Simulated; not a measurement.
# O8TlRu4, r2SCAN: a self-consistent calculation at fixed positions

Program: an electronic-structure code (development build), plane waves with its own PAW datasets. The cell is a known structure type with other elements put in, at an estimated volume. It was generated, and needn't be a real material.

## Input

Lengths are in Å, energies in eV and positions fractional. Keys for the starting density, mixing and convergence are left out.

```yaml
crystal:
  lattice:
    - [0.0, 0.0, 3.073348]
    - [4.857698, -4.857698, 1.536674]
    - [4.857698, 4.857698, -1.536674]
  atoms:
    - { symbol: O, position: [0.1578, 0.388, 0.7036] }
    - { symbol: O, position: [0.5458, 0.2964, 0.388] }
    - { symbol: O, position: [0.8422, 0.612, 0.2964] }
    - { symbol: O, position: [0.4542, 0.7036, 0.612] }
    - { symbol: Tl, position: [0.5, 0.0, 0.0] }
    - { symbol: Ru, position: [0.1677, 0.1825, 0.5179] }
    - { symbol: Ru, position: [0.3502, 0.4821, 0.1825] }
    - { symbol: Ru, position: [0.8323, 0.8175, 0.4821] }
    - { symbol: Ru, position: [0.6498, 0.5179, 0.8175] }
    - { symbol: O, position: [0.1985, 0.9493, 0.3463] }
    - { symbol: O, position: [0.1478, 0.6537, 0.9493] }
    - { symbol: O, position: [0.8015, 0.0507, 0.6537] }
    - { symbol: O, position: [0.8522, 0.3463, 0.0507] }
kpoints:
  mp_grid: { grid: [6, 3, 3], shift: [0.0, 0.0, 0.0] }
magnetization:
  spin_polarized: false
scf:
  occupations: { method: fermi_dirac, width: 0.0136 }
  lower_state_search: "off"
hamiltonian:
  pseudopotentials: { kind: paw }
  xc: r2scan
basis:
  ecutwfc: 500
```

## Result

- Free energy: -39562.9495 eV per cell, -3043.3038 eV per atom (its zero depends on the PAW datasets)
- Energy extrapolated to zero smearing: -39562.9495 eV per cell
- Valence electrons: 125
- k-points at the start of the run: 28
- Spin: not polarised

Electrons near each atom are the smooth valence density's integral over a sphere (radii in Å: O 0.95, Tl 1.40, Ru 1.40). The spheres may overlap, only waves up to 11 Å⁻¹ are summed, and the values aren't ionic charges.

| Atom | Electrons |
|---|---|
| O 1 | 5.82 |
| O 2 | 5.82 |
| O 3 | 5.82 |
| O 4 | 5.82 |
| Tl 5 | 11.19 |
| Ru 6 | 16.01 |
| Ru 7 | 16.01 |
| Ru 8 | 16.01 |
| Ru 9 | 16.01 |
| O 10 | 5.77 |
| O 11 | 5.77 |
| O 12 | 5.77 |
| O 13 | 5.77 |

Long-wave Fourier components of the smooth valence density, as its integral over the cell times exp(-iG·r), in electrons:

| h k l | d, Å | Re | Im |
|---|---|---|---|
| 0 0 1 | 6.870 | -12.9 | 0.00 |
| 0 1 0 | 6.870 | -12.9 | 0.00 |
| 0 1 1 | 4.858 | -17.9 | 0.00 |
| 0 1 -1 | 4.858 | -17.9 | 0.00 |
| 0 0 2 | 3.435 | 12.4 | 0.00 |
| 0 2 0 | 3.435 | 12.4 | 0.00 |
| 0 1 2 | 3.072 | 18.4 | 0.00 |
| 0 1 -2 | 3.072 | 33.1 | 0.00 |
| 0 2 1 | 3.072 | 33.1 | 0.00 |
| 0 2 -1 | 3.072 | 18.4 | 0.00 |
| 1 0 0 | 2.930 | -4.00 | 0.00 |
| 1 0 -1 | 2.930 | -4.00 | 0.00 |
| 1 1 0 | 2.930 | -4.00 | 0.00 |
| 1 1 -1 | 2.930 | -4.00 | 0.00 |

This state isn't known to be the ground state.
